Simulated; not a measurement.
# Ru2Tl2Ba, r2SCANh: a self-consistent calculation at fixed positions

Program: an electronic-structure code (development build), plane waves with its own PAW datasets. The cell is a known structure type with other elements put in, at an estimated volume. It was generated, and needn't be a real material.

## Input

Lengths are in Å, energies in eV and positions fractional. Keys for the starting density, mixing and convergence are left out.

```yaml
crystal:
  lattice:
    - [0.0, 4.57526, 0.0]
    - [4.57526, 0.0, 0.0]
    - [2.28763, 2.28763, -6.631512]
  atoms:
    - { symbol: Ru, position: [0.75, 0.25, 0.5], spin: 2.0 }
    - { symbol: Ru, position: [0.25, 0.75, 0.5], spin: 2.0 }
    - { symbol: Tl, position: [0.375, 0.375, 0.25] }
    - { symbol: Tl, position: [0.625, 0.625, 0.75] }
    - { symbol: Ba, position: [0.0, 0.0, 0.0] }
kpoints:
  mp_grid: { grid: [3, 3, 2], shift: [0, 0, 0] }
magnetization:
  spin_polarized: true
scf:
  occupations: { method: fermi_dirac }
hamiltonian:
  pseudopotentials: { kind: paw }
  xc: r2scanh
basis:
  ecutwfc: 500
```

## Result

The hybrid ran on the mesh above. Its free energy and density were then corrected to a 4×4×3 mesh, by adding the change that an r2SCAN run showed between the two meshes.

- Free energy: -40657.9283 eV per cell, -8131.5857 eV per atom (its zero depends on the PAW datasets)
- Valence electrons: 68
- Spin: collinear
- Total spin moment of the cell: about 3.0 μB

Electrons near each atom are the smooth valence density's integral over a sphere (radii in Å: Ru 1.40, Tl 1.40, Ba 1.40). The spheres may overlap, only waves up to 11 Å⁻¹ are summed, and the values aren't ionic charges. The spin moments are the program's own, from other spheres that don't overlap.

| Atom | Electrons | Spin moment, μB |
|---|---|---|
| Ru 1 | 14.74 | 1.57 |
| Ru 2 | 14.74 | 1.57 |
| Tl 3 | 11.43 | -0.06 |
| Tl 4 | 11.43 | -0.06 |
| Ba 5 | 7.33 | -0.09 |

Long-wave Fourier components of the smooth valence density, as its integral over the cell times exp(-iG·r), in electrons:

| h k l | d, Å | Re | Im |
|---|---|---|---|
| 0 0 1 | 6.631 | -21.0 | 0.00 |
| 0 1 0 | 4.325 | -7.70 | 0.00 |
| 0 1 1 | 4.325 | -7.69 | 0.00 |
| 1 0 0 | 4.325 | -7.68 | 0.00 |
| 1 0 1 | 4.325 | -7.68 | 0.00 |
| 0 0 2 | 3.316 | 9.43 | 0.00 |
| 1 1 1 | 3.235 | -1.72 | 0.00 |
| 1 -1 0 | 3.235 | -1.72 | 0.00 |
| 0 1 2 | 3.179 | 14.0 | 0.00 |
| 0 1 -1 | 3.179 | 14.0 | 0.00 |
| 1 0 2 | 3.179 | 14.0 | 0.00 |
| 1 0 -1 | 3.179 | 14.0 | 0.00 |
| 1 1 0 | 2.908 | 22.0 | 0.00 |
| 1 1 2 | 2.908 | 21.9 | 0.00 |

This state isn't known to be the ground state.
